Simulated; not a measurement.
# Fe2S4, HSE06: a self-consistent calculation at fixed positions

Program: an electronic-structure code (development build), plane waves with its own PAW datasets. The cell matches entry 9013067 of the Crystallography Open Database, at 0.988 times its volume per atom.

## Input

Lengths are in Å, energies in eV and positions fractional. Keys for the starting density, mixing and convergence are left out.

```yaml
crystal:
  lattice:
    - [4.427281, 0.0, 0.0]
    - [0.0, 5.403462, 0.0]
    - [0.0, 0.0, 3.373204]
  atoms:
    - { symbol: Fe, position: [0.0, 0.0, 0.0], spin: 4.0 }
    - { symbol: Fe, position: [0.5, 0.5, 0.5], spin: 4.0 }
    - { symbol: S, position: [0.2004, 0.3787, 0.0] }
    - { symbol: S, position: [0.7996, 0.6213, 0.0] }
    - { symbol: S, position: [0.7004, 0.1213, 0.5] }
    - { symbol: S, position: [0.2996, 0.8787, 0.5] }
kpoints:
  mp_grid: { grid: [2, 2, 3], shift: [0, 0, 0] }
magnetization:
  spin_polarized: true
scf:
  occupations: { method: fermi_dirac }
hamiltonian:
  pseudopotentials: { kind: paw }
  xc: hse06
basis:
  ecutwfc: 420
```

## Result

The hybrid ran on the mesh above. Its free energy and density were then corrected to a 4×4×5 mesh, by adding the change that a PBE run showed between the two meshes.

- Free energy: -12570.6440 eV per cell, -2095.1073 eV per atom (its zero depends on the PAW datasets)
- Valence electrons: 56
- k-points at the start of the run: 8
- Spin: collinear, with every site's spin moment under 0.01 μB

Electrons near each atom are the smooth valence density's integral over a sphere (radii in Å: Fe 1.40, S 1.32). The spheres may overlap, only waves up to 11 Å⁻¹ are summed, and the values aren't ionic charges.

| Atom | Electrons |
|---|---|
| Fe 1 | 16.61 |
| Fe 2 | 16.61 |
| S 3 | 5.64 |
| S 4 | 5.64 |
| S 5 | 5.64 |
| S 6 | 5.64 |

Long-wave Fourier components of the smooth valence density, as its integral over the cell times exp(-iG·r), in electrons:

| h k l | d, Å | Re | Im |
|---|---|---|---|
| 1 1 0 | 3.425 | 21.9 | 0.00 |
| 1 -1 0 | 3.425 | 21.9 | 0.00 |
| 0 1 1 | 2.861 | 15.6 | 0.00 |
| 0 1 -1 | 2.861 | 15.6 | 0.00 |
| 0 2 0 | 2.702 | 22.0 | 0.00 |
| 1 0 1 | 2.683 | 24.0 | 0.00 |
| 1 0 -1 | 2.683 | 24.0 | 0.00 |
| 1 1 1 | 2.403 | -4.07 | 0.00 |
| 1 1 -1 | 2.403 | -4.07 | 0.00 |
| 1 -1 1 | 2.403 | 4.07 | 0.00 |
| 1 -1 -1 | 2.403 | 4.07 | 0.00 |
| 1 2 0 | 2.306 | 5.41 | 0.00 |
| 1 -2 0 | 2.306 | -5.41 | 0.00 |
| 2 0 0 | 2.214 | 14.2 | 0.00 |

This state isn't known to be the ground state. A hybrid can settle in a wrong state on a partly filled d or f shell, so these values are doubtful.
